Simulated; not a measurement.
# Cs2Zn2Pt6, r2SCAN with spin-orbit coupling: a self-consistent calculation at fixed positions

Program: an electronic-structure code (development build), plane waves with its own PAW datasets. The cell is a known structure type with other elements put in, at an estimated volume. It was generated, and needn't be a real material.

## Input

Lengths are in Å, energies in eV and positions fractional. Keys for the starting density, mixing and convergence are left out.

```yaml
crystal:
  lattice:
    - [3.354564, 5.810276, 0.0]
    - [-3.354564, 5.810276, 0.0]
    - [0.0, 0.0, 5.754909]
  atoms:
    - { symbol: Cs, position: [0.3333, 0.3334, 0.75] }
    - { symbol: Cs, position: [0.6666, 0.6667, 0.25] }
    - { symbol: Zn, position: [0.0, 0.0, 0.0014] }
    - { symbol: Zn, position: [0.0, 0.0, 0.5014] }
    - { symbol: Pt, position: [0.1572, 0.6856, 0.2772] }
    - { symbol: Pt, position: [0.3144, 0.8428, 0.7772] }
    - { symbol: Pt, position: [0.1572, 0.1572, 0.2772] }
    - { symbol: Pt, position: [0.8428, 0.3144, 0.7772] }
    - { symbol: Pt, position: [0.6856, 0.1572, 0.2772] }
    - { symbol: Pt, position: [0.8428, 0.8428, 0.7772] }
kpoints:
  mp_grid: { grid: [3, 3, 3], shift: [0.0, 0.0, 0.5] }
magnetization:
  noncollinear: true
  spin_orbit: true
scf:
  occupations: { method: fermi_dirac, width: 0.0122 }
hamiltonian:
  pseudopotentials: { kind: paw_fr }
  xc: r2scan
basis:
  ecutwfc: 500
```

## Result

- Free energy: -93056.8361 eV per cell, -9305.6836 eV per atom (its zero depends on the PAW datasets)
- Energy extrapolated to zero smearing: -93056.8325 eV per cell
- Valence electrons: 150
- k-points at the start of the run: 10
- Spin: spinor wavefunctions, with every site's spin moment under 0.01 μB

Electrons near each atom are the smooth valence density's integral over a sphere (radii in Å: Cs 1.40, Zn 1.40, Pt 1.40). The spheres may overlap, only waves up to 11 Å⁻¹ are summed, and the values aren't ionic charges.

| Atom | Electrons |
|---|---|
| Cs 1 | 6.71 |
| Cs 2 | 6.71 |
| Zn 3 | 12.71 |
| Zn 4 | 12.71 |
| Pt 5 | 16.94 |
| Pt 6 | 16.94 |
| Pt 7 | 16.94 |
| Pt 8 | 16.94 |
| Pt 9 | 16.94 |
| Pt 10 | 16.94 |

Long-wave Fourier components of the smooth valence density, as its integral over the cell times exp(-iG·r), in electrons:

| h k l | d, Å | Re | Im |
|---|---|---|---|
| 1 1 0 | 5.810 | 37.1 | 0.00 |
| 0 1 0 | 5.810 | 37.1 | 0.00 |
| 1 0 0 | 5.810 | 37.1 | 0.00 |
| 1 1 1 | 4.089 | 11.7 | -3.46 |
| 1 1 -1 | 4.089 | -11.7 | -3.46 |
| 0 1 1 | 4.089 | -11.7 | 3.45 |
| 0 1 -1 | 4.089 | 11.7 | 3.46 |
| 1 0 1 | 4.089 | -11.7 | 3.46 |
| 1 0 -1 | 4.089 | 11.7 | 3.45 |
| 1 2 0 | 3.355 | 1.90 | 0.00 |
| 2 1 0 | 3.355 | 1.90 | 0.00 |
| 1 -1 0 | 3.355 | 1.90 | 0.00 |
| 2 2 0 | 2.905 | -17.4 | 0.00 |
| 0 2 0 | 2.905 | -17.4 | 0.00 |

This state isn't known to be the ground state.
